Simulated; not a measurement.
# Mg2I4, PBE: a self-consistent calculation at fixed positions

Program: an electronic-structure code (development build), plane waves with its own PAW datasets. The cell is strained, with displaced atoms. It was generated, and needn't be a real material.

## Input

Lengths are in Å, energies in eV and positions fractional. Keys for the starting density, mixing and convergence are left out.

```yaml
crystal:
  lattice:
    - [6.221224, 3.592164, 0.004878]
    - [-2.073952, 3.592529, 0.013529]
    - [4.140442, 0.021499, 6.814739]
  atoms:
    - { symbol: Mg, position: [0.970016, 0.048324, 0.02643] }
    - { symbol: Mg, position: [0.46807, 0.500626, 0.984727] }
    - { symbol: I, position: [0.291937, 0.378485, 0.753046] }
    - { symbol: I, position: [0.795218, 0.919247, 0.745567] }
    - { symbol: I, position: [0.176682, 0.112378, 0.252644] }
    - { symbol: I, position: [0.70585, 0.604687, 0.236523] }
kpoints:
  mp_grid: { grid: [3, 5, 3], shift: [0.5, 0.5, 0.5] }
magnetization:
  spin_polarized: false
scf:
  occupations: { method: fermi_dirac }
  lower_state_search: "off"
hamiltonian:
  pseudopotentials: { kind: paw }
  xc: pbe
basis:
  ecutwfc: 420
```

## Result

- Free energy: -33905.1881 eV per cell, -5650.8647 eV per atom (its zero depends on the PAW datasets)
- Energy extrapolated to zero smearing: -33905.1881 eV per cell
- Valence electrons: 88
- k-points at the start of the run: 23
- Spin: not polarised

Electrons near each atom are the smooth valence density's integral over a sphere (radii in Å: Mg 1.40, I 1.40). The spheres may overlap, only waves up to 11 Å⁻¹ are summed, and the values aren't ionic charges.

| Atom | Electrons |
|---|---|
| Mg 1 | 8.89 |
| Mg 2 | 8.81 |
| I 3 | 15.17 |
| I 4 | 15.12 |
| I 5 | 15.15 |
| I 6 | 15.18 |

Long-wave Fourier components of the smooth valence density, as its integral over the cell times exp(-iG·r), in electrons:

| h k l | d, Å | Re | Im |
|---|---|---|---|
| 0 0 1 | 6.819 | 18.7 | -0.53 |
| 1 0 1 | 6.359 | 0.77 | -3.93 |
| 1 0 0 | 6.352 | 2.87 | 0.81 |
| 0 1 0 | 3.976 | 1.14 | -5.35 |
| 0 1 -1 | 3.961 | -3.54 | -2.11 |
| 1 0 2 | 3.844 | 1.60 | -4.25 |
| 1 0 -1 | 3.839 | -1.75 | 4.38 |
| 1 1 0 | 3.592 | -0.39 | 0.08 |
| 1 -1 1 | 3.592 | -10.7 | 2.26 |
| 2 0 1 | 3.592 | -14.2 | 1.81 |
| 0 0 2 | 3.409 | -30.4 | -2.72 |
| 1 1 1 | 3.187 | -26.5 | -1.64 |
| 1 -1 0 | 3.185 | 48.4 | 7.36 |
| 2 0 2 | 3.180 | 45.9 | 8.72 |

This state isn't known to be the ground state.
